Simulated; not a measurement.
# Mn2Cu4, BLYP: a self-consistent calculation at fixed positions

Program: an electronic-structure code (development build), plane waves with its own PAW datasets. The cell is a known structure type with other elements put in, at an estimated volume. It was generated, and needn't be a real material.

## Input

Lengths are in Å, energies in eV and positions fractional. Keys for the starting density, mixing and convergence are left out.

```yaml
crystal:
  lattice:
    - [-2.85010335, 2.85010335, 2.33135756]
    - [2.85010335, -2.85010335, 2.33135756]
    - [2.85010335, 2.85010335, -2.33135756]
  atoms:
    - { symbol: Mn, position: [0.25, 0.25, 0.0] }
    - { symbol: Mn, position: [0.75, 0.75, 0.0] }
    - { symbol: Cu, position: [0.6623, 0.1623, 0.8246] }
    - { symbol: Cu, position: [0.1623, 0.3377, 0.5] }
    - { symbol: Cu, position: [0.3377, 0.8377, 0.1754] }
    - { symbol: Cu, position: [0.8377, 0.6623, 0.5] }
kpoints:
  mp_grid: { grid: [5, 5, 5], shift: [0.5, 0.5, 0.5] }
magnetization:
  spin_polarized: false
scf:
  occupations: { method: gaussian, width: 0.0546 }
  lower_state_search: "off"
hamiltonian:
  pseudopotentials: { kind: paw }
  xc: blyp
basis:
  ecutwfc: 420
```

## Result

- Free energy: -34345.5935 eV per cell, -5724.2656 eV per atom (its zero depends on the PAW datasets)
- Energy extrapolated to zero smearing: -34345.5831 eV per cell
- Valence electrons: 106
- k-points at the start of the run: 18
- Spin: not polarised

Electrons near each atom are the smooth valence density's integral over a sphere (radii in Å: Mn 1.40, Cu 1.40). The spheres may overlap, only waves up to 11 Å⁻¹ are summed, and the values aren't ionic charges.

| Atom | Electrons |
|---|---|
| Mn 1 | 15.02 |
| Mn 2 | 15.02 |
| Cu 3 | 18.65 |
| Cu 4 | 18.65 |
| Cu 5 | 18.65 |
| Cu 6 | 18.65 |

Long-wave Fourier components of the smooth valence density, as its integral over the cell times exp(-iG·r), in electrons:

| h k l | d, Å | Re | Im |
|---|---|---|---|
| 0 0 1 | 4.031 | 6.44 | 0.00 |
| 1 -1 0 | 4.031 | 6.44 | 0.00 |
| 1 -1 1 | 2.850 | -5.54 | 0.00 |
| 1 -1 -1 | 2.850 | -5.54 | 0.00 |
| 1 1 -1 | 2.331 | 33.5 | 0.00 |
| 0 1 1 | 2.237 | 37.5 | 0.00 |
| 0 1 -2 | 2.237 | -37.5 | 0.00 |
| 1 0 1 | 2.237 | -37.5 | 0.00 |
| 1 0 -2 | 2.237 | 37.5 | 0.00 |
| 1 -2 0 | 2.237 | -37.5 | 0.00 |
| 1 -2 1 | 2.237 | 37.5 | 0.00 |
| 2 -1 0 | 2.237 | 37.5 | 0.00 |
| 2 -1 -1 | 2.237 | -37.5 | 0.00 |
| 0 2 -1 | 2.018 | -27.6 | 0.00 |

This state isn't known to be the ground state.
